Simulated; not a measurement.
# In2O6B2, r2SCAN: a self-consistent calculation at fixed positions

Program: an electronic-structure code (development build), plane waves with its own PAW datasets. The cell is strained, with displaced atoms. It was generated, and needn't be a real material.

## Input

Lengths are in Å, energies in eV and positions fractional. Keys for the starting density, mixing and convergence are left out.

```yaml
crystal:
  lattice:
    - [2.526115, 4.168414, 0.074622]
    - [-2.495541, 4.150762, 0.100987]
    - [-2.533871, 1.485907, 5.256921]
  atoms:
    - { symbol: In, position: [0.000363, 0.982775, 0.988307] }
    - { symbol: In, position: [0.511238, 0.008081, 0.519557] }
    - { symbol: O, position: [0.951479, 0.818656, 0.760928] }
    - { symbol: O, position: [0.231715, 0.245194, 0.750298] }
    - { symbol: O, position: [0.533661, 0.493535, 0.748571] }
    - { symbol: O, position: [0.034346, 0.220742, 0.266401] }
    - { symbol: O, position: [0.763391, 0.753469, 0.241357] }
    - { symbol: O, position: [0.481413, 0.475512, 0.271677] }
    - { symbol: B, position: [0.251169, 0.533348, 0.746229] }
    - { symbol: B, position: [0.737539, 0.505681, 0.284048] }
kpoints:
  mp_grid: { grid: [4, 5, 4], shift: [0.0, 0.0, 0.5] }
magnetization:
  spin_polarized: false
scf:
  occupations: { method: methfessel_paxton, width: 0.1869 }
  lower_state_search: "off"
hamiltonian:
  pseudopotentials: { kind: paw }
  xc: r2scan
basis:
  ecutwfc: 500
```

## Result

- Free energy: -14952.5240 eV per cell, -1495.2524 eV per atom (its zero depends on the PAW datasets)
- Energy extrapolated to zero smearing: -14952.5240 eV per cell
- Valence electrons: 68
- k-points at the start of the run: 40
- Spin: not polarised

Electrons near each atom are the smooth valence density's integral over a sphere (radii in Å: In 1.40, O 0.95, B 1.15). The spheres may overlap, only waves up to 11 Å⁻¹ are summed, and the values aren't ionic charges.

| Atom | Electrons |
|---|---|
| In 1 | 11.59 |
| In 2 | 11.49 |
| O 3 | 5.90 |
| O 4 | 5.86 |
| O 5 | 5.97 |
| O 6 | 5.76 |
| O 7 | 6.10 |
| O 8 | 5.98 |
| B 9 | 4.97 |
| B 10 | 6.12 |

Long-wave Fourier components of the smooth valence density, as the integral over the cell of the density times exp(-iG·r), in electrons:

| h k l | d, Å | Re | Im |
|---|---|---|---|
| 0 0 1 | 5.211 | -1.12 | 1.98 |
| 1 0 0 | 4.170 | 0.76 | 1.58 |
| 0 1 1 | 4.165 | 0.90 | 5.72 |
| 1 1 0 | 3.976 | 0.67 | 2.18 |
| 1 0 -1 | 3.756 | 9.21 | -0.07 |
| 1 1 1 | 3.736 | 6.50 | 1.68 |
| 0 1 0 | 3.709 | 7.62 | -0.55 |
| 0 1 2 | 2.933 | 23.1 | -0.54 |
| 1 0 1 | 2.914 | 22.3 | -0.43 |
| 1 1 -1 | 2.790 | 20.8 | 0.00 |
| 0 0 2 | 2.605 | -13.1 | 1.71 |
| 1 1 2 | 2.550 | 0.29 | 5.17 |
| 1 0 -2 | 2.517 | -0.74 | -3.09 |
| 1 -1 -1 | 2.511 | 7.06 | -1.73 |

This state isn't known to be the ground state.
